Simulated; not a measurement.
# GeP, PBE: a self-consistent calculation at fixed positions

Program: an electronic-structure code (development build), plane waves with its own PAW datasets. The cell is a known structure type with other elements put in, then strained and with its atoms displaced. It was generated, and needn't be a real material.

## Input

Lengths are in Å, energies in eV and positions fractional. Keys for the starting density, mixing and convergence are left out.

```yaml
crystal:
  lattice:
    - [0.024309, 2.582536, 2.653266]
    - [2.664111, 0.004293, 2.673282]
    - [2.668746, 2.607188, -0.000343]
  atoms:
    - { symbol: Ge, position: [0.043586, 0.991847, 0.979528] }
    - { symbol: P, position: [0.504502, 0.496418, 0.46646] }
kpoints:
  mp_grid: { grid: [6, 6, 6], shift: [0.0, 0.5, 0.5] }
magnetization:
  spin_polarized: false
scf:
  occupations: { method: fermi_dirac }
  lower_state_search: "off"
hamiltonian:
  pseudopotentials: { kind: paw }
  xc: pbe
basis:
  ecutwfc: 420
```

## Result

- Free energy: -5050.4732 eV per cell, -2525.2366 eV per atom (its zero depends on the PAW datasets)
- Energy extrapolated to zero smearing: -5050.4628 eV per cell
- Valence electrons: 19
- k-points at the start of the run: 108
- Spin: not polarised

Electrons near each atom are the smooth valence density's integral over a sphere (radii in Å: Ge 1.40, P 1.39). The spheres may overlap, only waves up to 11 Å⁻¹ are summed, and the values aren't ionic charges.

| Atom | Electrons |
|---|---|
| Ge 1 | 12.87 |
| P 2 | 4.47 |

Long-wave Fourier components of the smooth valence density, as its integral over the cell times exp(-iG·r), in electrons:

| h k l | d, Å | Re | Im |
|---|---|---|---|
| 0 0 1 | 3.056 | 7.83 | 0.86 |
| 1 1 1 | 3.055 | 7.87 | -1.30 |
| 0 1 0 | 3.048 | 7.86 | 0.45 |
| 1 0 0 | 3.018 | 7.50 | -2.56 |
| 1 1 0 | 2.663 | 10.0 | -1.98 |
| 0 1 1 | 2.654 | 10.0 | 1.90 |
| 1 0 1 | 2.592 | 9.85 | -1.05 |
| 1 2 1 | 1.887 | 7.09 | -0.26 |
| 1 0 -1 | 1.873 | 6.48 | -2.74 |
| 0 1 -1 | 1.865 | 6.95 | -0.55 |
| 1 1 2 | 1.865 | 6.97 | 0.28 |
| 2 1 1 | 1.851 | 6.45 | -2.45 |
| 1 -1 0 | 1.844 | 6.54 | -2.18 |
| 1 2 0 | 1.607 | 6.08 | -0.98 |

This state isn't known to be the ground state.
